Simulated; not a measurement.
# IrSn, r2SCAN with spin-orbit coupling: a self-consistent calculation at fixed positions

Program: an electronic-structure code (development build), plane waves with its own PAW datasets. The cell is a known structure type with other elements put in, at an estimated volume. It was generated, and needn't be a real material.

## Input

Lengths are in Å, energies in eV and positions fractional. Keys for the starting density, mixing and convergence are left out.

```yaml
crystal:
  lattice:
    - [1.530791, 2.651406, 0.0]
    - [-1.530791, 2.651406, 0.0]
    - [0.0, 0.0, 5.081602]
  atoms:
    - { symbol: Ir, position: [0.0, 0.0, 0.0], spin: 1, spin_axis: [0.5, 0.86603, 0.0] }
    - { symbol: Sn, position: [0.3333, 0.3334, 0.5] }
kpoints:
  mp_grid: { grid: [7, 7, 4], shift: [0.0, 0.0, 0.0] }
magnetization:
  noncollinear: true
  spin_orbit: true
scf:
  occupations: { method: gaussian, width: 0.028 }
hamiltonian:
  pseudopotentials: { kind: paw_fr }
  xc: r2scan
basis:
  ecutwfc: 500
```

## Result

- Free energy: -17950.9831 eV per cell, -8975.4915 eV per atom (its zero depends on the PAW datasets)
- Energy extrapolated to zero smearing: -17950.9825 eV per cell
- Valence electrons: 31
- k-points at the start of the run: 196
- Spin: spinor wavefunctions, with every site's spin moment under 0.01 μB

Electrons near each atom are the smooth valence density's integral over a sphere (radii in Å: Ir 1.40, Sn 1.40). The spheres may overlap, only waves up to 11 Å⁻¹ are summed, and the values aren't ionic charges.

| Atom | Electrons |
|---|---|
| Ir 1 | 15.61 |
| Sn 2 | 12.21 |

Long-wave Fourier components of the smooth valence density, as the integral over the cell of the density times exp(-iG·r), in electrons:

| h k l | d, Å | Re | Im |
|---|---|---|---|
| 0 0 1 | 5.082 | 2.79 | 0.00 |
| 0 1 0 | 2.651 | 5.07 | -6.26 |
| 1 0 0 | 2.651 | 5.08 | -6.26 |
| 1 1 0 | 2.651 | 5.08 | 6.26 |
| 0 0 2 | 2.541 | 15.0 | 0.00 |
| 0 1 1 | 2.351 | 10.6 | 5.53 |
| 0 1 -1 | 2.351 | 10.6 | 5.53 |
| 1 0 1 | 2.351 | 10.6 | 5.53 |
| 1 0 -1 | 2.351 | 10.6 | 5.53 |
| 1 1 1 | 2.351 | 10.6 | -5.53 |
| 1 1 -1 | 2.351 | 10.6 | -5.53 |
| 0 1 2 | 1.835 | 2.50 | -4.02 |
| 0 1 -2 | 1.835 | 2.50 | -4.02 |
| 1 0 2 | 1.835 | 2.50 | -4.02 |

This state isn't known to be the ground state.
